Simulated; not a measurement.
# TlS2Cr, r2SCAN: a self-consistent calculation at fixed positions

Program: an electronic-structure code (development build), plane waves with its own PAW datasets. The cell matches entry 1530653 of the Crystallography Open Database, at 1.027 times its volume per atom.

## Input

Lengths are in Å, energies in eV and positions fractional. Keys for the starting density, mixing and convergence are left out.

```yaml
crystal:
  lattice:
    - [3.569563, 0.0, 0.0]
    - [-1.784781, 3.091334, 0.0]
    - [-1.784781, 1.030441, 7.371853]
  atoms:
    - { symbol: Tl, position: [0.1667, 0.8333, 0.5001] }
    - { symbol: S, position: [0.39, 0.61, 0.17] }
    - { symbol: Cr, position: [0.0, 0.0, 0.0] }
    - { symbol: S, position: [0.61, 0.39, 0.83] }
kpoints:
  mp_grid: { grid: [6, 6, 3], shift: [0.5, 0.5, 0.5] }
magnetization:
  spin_polarized: false
scf:
  occupations: { method: fermi_dirac }
  lower_state_search: "off"
hamiltonian:
  pseudopotentials: { kind: paw }
  xc: r2scan
basis:
  ecutwfc: 500
```

## Result

- Free energy: -16654.2419 eV per cell, -4163.5605 eV per atom (its zero depends on the PAW datasets)
- Energy extrapolated to zero smearing: -16654.1425 eV per cell
- Valence electrons: 39
- k-points at the start of the run: 33
- Spin: not polarised

Electrons near each atom are the smooth valence density's integral over a sphere (radii in Å: Tl 1.40, S 1.32, Cr 1.40). The spheres may overlap, only waves up to 11 Å⁻¹ are summed, and the values aren't ionic charges.

| Atom | Electrons |
|---|---|
| Tl 1 | 11.18 |
| S 2 | 5.40 |
| Cr 3 | 13.41 |
| S 4 | 5.40 |

Long-wave Fourier components of the smooth valence density, as the integral over the cell of the density times exp(-iG·r), in electrons:

| h k l | d, Å | Re | Im |
|---|---|---|---|
| 0 0 1 | 7.372 | 6.54 | 0.01 |
| 0 0 2 | 3.686 | 15.0 | -0.01 |
| 0 1 0 | 3.062 | 8.78 | 6.13 |
| 1 0 0 | 3.062 | 8.78 | -6.13 |
| 1 -1 -1 | 3.062 | 8.78 | 6.13 |
| 0 1 1 | 2.977 | 6.84 | -5.96 |
| 1 0 -1 | 2.977 | 6.84 | 5.96 |
| 1 -1 0 | 2.977 | 6.84 | -5.96 |
| 0 1 -1 | 2.698 | 1.62 | -5.34 |
| 1 0 1 | 2.698 | 1.62 | 5.34 |
| 1 -1 -2 | 2.698 | 1.62 | -5.34 |
| 0 1 2 | 2.534 | 14.5 | 4.92 |
| 1 0 -2 | 2.534 | 14.5 | -4.92 |
| 1 -1 1 | 2.534 | 14.5 | 4.92 |

This state isn't known to be the ground state. Spin polarisation was switched off, and a magnetic state may lie much lower.
